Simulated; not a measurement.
# BePd, a composed functional: a self-consistent calculation at fixed positions

Program: an electronic-structure code (development build), plane waves with its own PAW datasets. The cell is a known structure type with other elements put in, at an estimated volume. It was generated, and needn't be a real material.

## Input

Lengths are in Å, energies in eV and positions fractional. Keys for the starting density, mixing and convergence are left out.

```yaml
crystal:
  lattice:
    - [2.570117, 0.0, 0.0]
    - [0.0, 2.570117, 0.0]
    - [0.0, 0.0, 3.082341]
  atoms:
    - { symbol: Be, position: [0.0, 0.0, 0.0] }
    - { symbol: Pd, position: [0.5, 0.5, 0.5] }
kpoints:
  mp_grid: { grid: [4, 4, 4], shift: [0, 0, 0] }
magnetization:
  spin_polarized: false
scf:
  occupations: { method: gaussian, width: 0.0138 }
hamiltonian:
  pseudopotentials: { kind: paw }
  xc:
    exchange: pbe
    correlation: pbe
    exx: { coeff: 0.334, omega: 0.22 }
basis:
  ecutwfc: 420
```

## Result

The hybrid ran on the mesh above. Its free energy and density were then corrected to a 7×7×6 mesh, by adding the change that a PBE run showed between the two meshes.

- Free energy: -7070.1917 eV per cell, -3535.0959 eV per atom (its zero depends on the PAW datasets)
- Valence electrons: 20
- k-points at the start of the run: 18
- Spin: not polarised

Electrons near each atom are the smooth valence density's integral over a sphere (radii in Å: Be 1.31, Pd 1.40). The spheres may overlap, only waves up to 11 Å⁻¹ are summed, and the values aren't ionic charges.

| Atom | Electrons |
|---|---|
| Be 1 | 2.43 |
| Pd 2 | 17.90 |

Long-wave Fourier components of the smooth valence density, as its integral over the cell times exp(-iG·r), in electrons:

| h k l | d, Å | Re | Im |
|---|---|---|---|
| 0 0 1 | 3.082 | -11.3 | 0.00 |
| 0 1 0 | 2.570 | -9.80 | 0.00 |
| 1 0 0 | 2.570 | -9.80 | 0.00 |
| 0 1 1 | 1.974 | 7.23 | 0.00 |
| 0 1 -1 | 1.974 | 7.23 | 0.00 |
| 1 0 1 | 1.974 | 7.23 | 0.00 |
| 1 0 -1 | 1.974 | 7.23 | 0.00 |
| 1 1 0 | 1.817 | 6.29 | 0.00 |
| 1 -1 0 | 1.817 | 6.29 | 0.00 |
| 1 1 1 | 1.565 | -4.73 | 0.00 |
| 1 1 -1 | 1.565 | -4.73 | 0.00 |
| 1 -1 1 | 1.565 | -4.73 | 0.00 |
| 1 -1 -1 | 1.565 | -4.73 | 0.00 |
| 0 0 2 | 1.541 | 4.38 | 0.00 |

This state isn't known to be the ground state.
